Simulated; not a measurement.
# Si2Cu2Tm2, PBEsol: a self-consistent calculation at fixed positions

Program: an electronic-structure code (development build), plane waves with its own PAW datasets. The cell is a known structure type with other elements put in, at an estimated volume. It was generated, and needn't be a real material.

## Input

Lengths are in Å, energies in eV and positions fractional. Keys for the starting density, mixing and convergence are left out.

```yaml
crystal:
  lattice:
    - [2.09844552, 3.63460903, 0.0]
    - [-2.09844552, 3.63460903, 0.0]
    - [0.0, 0.0, 7.15402167]
  atoms:
    - { symbol: Si, position: [0.3333, 0.3334, 0.75] }
    - { symbol: Si, position: [0.6666, 0.6667, 0.25] }
    - { symbol: Cu, position: [0.3333, 0.3334, 0.25], spin: 1, spin_axis: [0.0, 0.0, 1.0] }
    - { symbol: Cu, position: [0.6666, 0.6667, 0.75], spin: -1, spin_axis: [0.0, 0.0, 1.0] }
    - { symbol: Tm, position: [0.0, 0.0, 0.0], spin: 2, spin_axis: [0.0, 0.0, 1.0] }
    - { symbol: Tm, position: [0.0, 0.0, 0.5], spin: -2, spin_axis: [0.0, 0.0, 1.0] }
kpoints:
  mp_grid: { grid: [5, 5, 3], shift: [0.0, 0.0, 0.5] }
magnetization:
  noncollinear: true
  spin_orbit: false
scf:
  occupations: { method: fermi_dirac }
hamiltonian:
  pseudopotentials: { kind: paw }
  xc: pbesol
basis:
  ecutwfc: 420
```

## Result

- Free energy: -40015.1164 eV per cell, -6669.1861 eV per atom (its zero depends on the PAW datasets)
- Energy extrapolated to zero smearing: -40014.8442 eV per cell
- Valence electrons: 92
- k-points at the start of the run: 24
- Spin: spinor wavefunctions
- Total spin moment of the cell: about (0.0, 0.0, 0.0) μB

Electrons near each atom are the smooth valence density's integral over a sphere (radii in Å: Si 1.40, Cu 1.40, Tm 1.40). The spheres may overlap, only waves up to 11 Å⁻¹ are summed, and the values aren't ionic charges. The spin moments are the program's own, under a smooth weight round each atom that overlaps its neighbours', so an atom can show some of a neighbour's spin and they needn't add up to the total.

| Atom | Electrons | Spin moment (x, y, z), μB |
|---|---|---|
| Si 1 | 3.47 | 0.00, 0.00, 0.00 |
| Si 2 | 3.47 | 0.00, 0.00, 0.00 |
| Cu 3 | 18.81 | 0.00, 0.00, 0.00 |
| Cu 4 | 18.81 | 0.00, 0.00, 0.00 |
| Tm 5 | 20.93 | 0.00, 0.00, 1.40 |
| Tm 6 | 20.93 | 0.00, 0.00, -1.40 |

Long-wave Fourier components of the smooth valence density, as its integral over the cell times exp(-iG·r), in electrons:

| h k l | d, Å | Re | Im |
|---|---|---|---|
| 0 1 0 | 3.635 | 17.3 | 0.01 |
| 1 0 0 | 3.635 | 17.3 | -0.01 |
| 1 1 0 | 3.635 | 17.3 | 0.00 |
| 0 0 2 | 3.577 | -0.07 | 0.00 |
| 0 1 1 | 3.240 | -23.7 | 0.01 |
| 0 1 -1 | 3.240 | 23.7 | -0.01 |
| 1 0 1 | 3.240 | -23.7 | -0.01 |
| 1 0 -1 | 3.240 | 23.7 | 0.01 |
| 1 1 1 | 3.240 | 23.8 | 0.00 |
| 1 1 -1 | 3.240 | -23.8 | 0.00 |
| 0 1 2 | 2.550 | 42.3 | 0.00 |
| 0 1 -2 | 2.550 | 42.3 | 0.00 |
| 1 0 2 | 2.550 | 42.3 | 0.00 |
| 1 0 -2 | 2.550 | 42.3 | 0.00 |

This state isn't known to be the ground state. An open f shell has many self-consistent states, and a run often ends in a higher one.
